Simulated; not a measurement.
# ZnMo2, PBEsol with spin-orbit coupling: a self-consistent calculation at fixed positions

Program: an electronic-structure code (development build), plane waves with its own PAW datasets. The cell is a known structure type with other elements put in, then strained and with its atoms displaced. It was generated, and needn't be a real material.

## Input

Lengths are in Å, energies in eV and positions fractional. Keys for the starting density, mixing and convergence are left out.

```yaml
crystal:
  lattice:
    - [-0.085706, 3.12338, -0.065657]
    - [3.237118, -0.085706, 0.03601]
    - [1.511643, 1.635642, -5.640627]
  atoms:
    - { symbol: Zn, position: [0.049958, 0.037428, 0.018405] }
    - { symbol: Mo, position: [0.413681, 0.31099, 0.261315], spin: 2, spin_axis: [0.24926, 0.26971, -0.93012] }
    - { symbol: Mo, position: [0.676989, 0.607087, 0.781558], spin: 2, spin_axis: [0.24926, 0.26971, -0.93012] }
kpoints:
  mp_grid: { grid: [6, 6, 3], shift: [0.0, 0.0, 0.5] }
magnetization:
  noncollinear: true
  spin_orbit: true
scf:
  occupations: { method: fermi_dirac, width: 0.0146 }
hamiltonian:
  pseudopotentials: { kind: paw_fr }
  xc: pbesol
basis:
  ecutwfc: 420
```

## Result

- Free energy: -13074.0674 eV per cell, -4358.0225 eV per atom (its zero depends on the PAW datasets)
- Energy extrapolated to zero smearing: -13074.0664 eV per cell
- Valence electrons: 40
- k-points at the start of the run: 108
- Spin: spinor wavefunctions, with every site's spin moment under 0.01 μB

Electrons near each atom are the smooth valence density's integral over a sphere (radii in Å: Zn 1.40, Mo 1.40). The spheres may overlap, only waves up to 11 Å⁻¹ are summed, and the values aren't ionic charges.

| Atom | Electrons |
|---|---|
| Zn 1 | 12.01 |
| Mo 2 | 12.44 |
| Mo 3 | 12.46 |

Long-wave Fourier components of the smooth valence density, as its integral over the cell times exp(-iG·r), in electrons:

| h k l | d, Å | Re | Im |
|---|---|---|---|
| 0 0 1 | 5.621 | 12.1 | -1.43 |
| 0 1 0 | 3.124 | -0.88 | -4.50 |
| 0 1 1 | 3.090 | -5.13 | -4.62 |
| 1 0 1 | 3.037 | -3.32 | 1.38 |
| 1 0 0 | 2.974 | -1.92 | 0.30 |
| 0 0 2 | 2.811 | -5.67 | 1.89 |
| 0 1 -1 | 2.474 | 15.8 | 2.57 |
| 1 0 2 | 2.447 | 12.0 | -7.37 |
| 0 1 2 | 2.423 | 12.1 | -3.40 |
| 1 0 -1 | 2.350 | 14.6 | -2.56 |
| 1 -1 0 | 2.307 | 16.4 | -6.18 |
| 1 1 1 | 2.187 | 15.0 | -5.78 |
| 1 -1 1 | 2.168 | 6.40 | -1.13 |
| 1 -1 -1 | 2.101 | 8.07 | -0.41 |

This state isn't known to be the ground state.
